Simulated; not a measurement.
# I4Al4La6, PBE: a self-consistent calculation at fixed positions

Program: an electronic-structure code (development build), plane waves with its own PAW datasets. The cell is a slab in vacuum. It was generated, and needn't be a real material.

## Input

Lengths are in Å, energies in eV and positions fractional. Keys for the starting density, mixing and convergence are left out.

```yaml
crystal:
  lattice:
    - [11.3433, 0.0, 0.0]
    - [-5.513365, -10.772147, 0.0]
    - [0.0, 0.0, 10.46467]
  atoms:
    - { symbol: I, position: [0.064269, 0.913728, 0.266384] }
    - { symbol: I, position: [0.251269, 0.211664, 0.127592] }
    - { symbol: Al, position: [0.940246, 0.498388, 0.104213] }
    - { symbol: Al, position: [0.375716, 0.616375, 0.282675] }
    - { symbol: La, position: [0.200698, 0.742049, 0.162341] }
    - { symbol: La, position: [0.10905, 0.37163, 0.232385] }
    - { symbol: La, position: [0.822317, 0.671773, 0.199689] }
    - { symbol: La, position: [0.495027, 0.445842, 0.19461] }
    - { symbol: La, position: [0.721862, 0.278363, 0.272102] }
    - { symbol: La, position: [0.59166, 0.842103, 0.120138] }
    - { symbol: I, position: [0.458243, 0.010016, 0.228276] }
    - { symbol: I, position: [0.850174, 0.115139, 0.173389] }
    - { symbol: Al, position: [0.706611, 0.42505, 0.030528] }
    - { symbol: Al, position: [0.353315, 0.592962, 0.045407] }
kpoints:
  mp_grid: { grid: [2, 2, 1], shift: [0.5, 0.5, 0.0] }
magnetization:
  spin_polarized: false
scf:
  occupations: { method: fermi_dirac }
  lower_state_search: "off"
hamiltonian:
  pseudopotentials: { kind: paw }
  xc: pbe
basis:
  ecutwfc: 420
```

## Result

- Free energy: -69702.1614 eV per cell, -4978.7258 eV per atom (its zero depends on the PAW datasets)
- Energy extrapolated to zero smearing: -69701.8708 eV per cell
- Valence electrons: 146
- k-points at the start of the run: 2
- Spin: not polarised

Electrons near each atom are the smooth valence density's integral over a sphere (radii in Å: I 1.40, Al 1.40, La 1.40). The spheres may overlap, only waves up to 11 Å⁻¹ are summed, and the values aren't ionic charges.

| Atom | Electrons |
|---|---|
| I 1 | 15.14 |
| I 2 | 15.15 |
| Al 3 | 2.00 |
| Al 4 | 2.00 |
| La 5 | 8.17 |
| La 6 | 8.17 |
| La 7 | 8.22 |
| La 8 | 8.25 |
| La 9 | 8.19 |
| La 10 | 8.17 |
| I 11 | 15.13 |
| I 12 | 15.15 |
| Al 13 | 1.94 |
| Al 14 | 1.91 |

Long-wave Fourier components of the smooth valence density, as the integral over the cell of the density times exp(-iG·r), in electrons:

| h k l | d, Å | Re | Im |
|---|---|---|---|
| 0 1 0 | 10.772 | 18.6 | -10.2 |
| 0 0 1 | 10.465 | 44.9 | -117 |
| 1 0 0 | 10.098 | 1.92 | -6.29 |
| 1 -1 0 | 9.976 | 1.27 | -1.72 |
| 0 1 1 | 7.506 | -7.31 | -24.8 |
| 0 1 -1 | 7.506 | 10.3 | 15.8 |
| 1 0 1 | 7.266 | -8.75 | -7.95 |
| 1 0 -1 | 7.266 | 0.48 | 0.66 |
| 1 -1 1 | 7.221 | 1.75 | 8.04 |
| 1 -1 -1 | 7.221 | 9.62 | 6.57 |
| 1 1 0 | 6.108 | 3.67 | -1.63 |
| 1 -2 0 | 6.028 | -21.0 | 4.85 |
| 2 -1 0 | 5.671 | 2.58 | -13.7 |
| 0 2 0 | 5.386 | -2.12 | 2.31 |

This state isn't known to be the ground state.
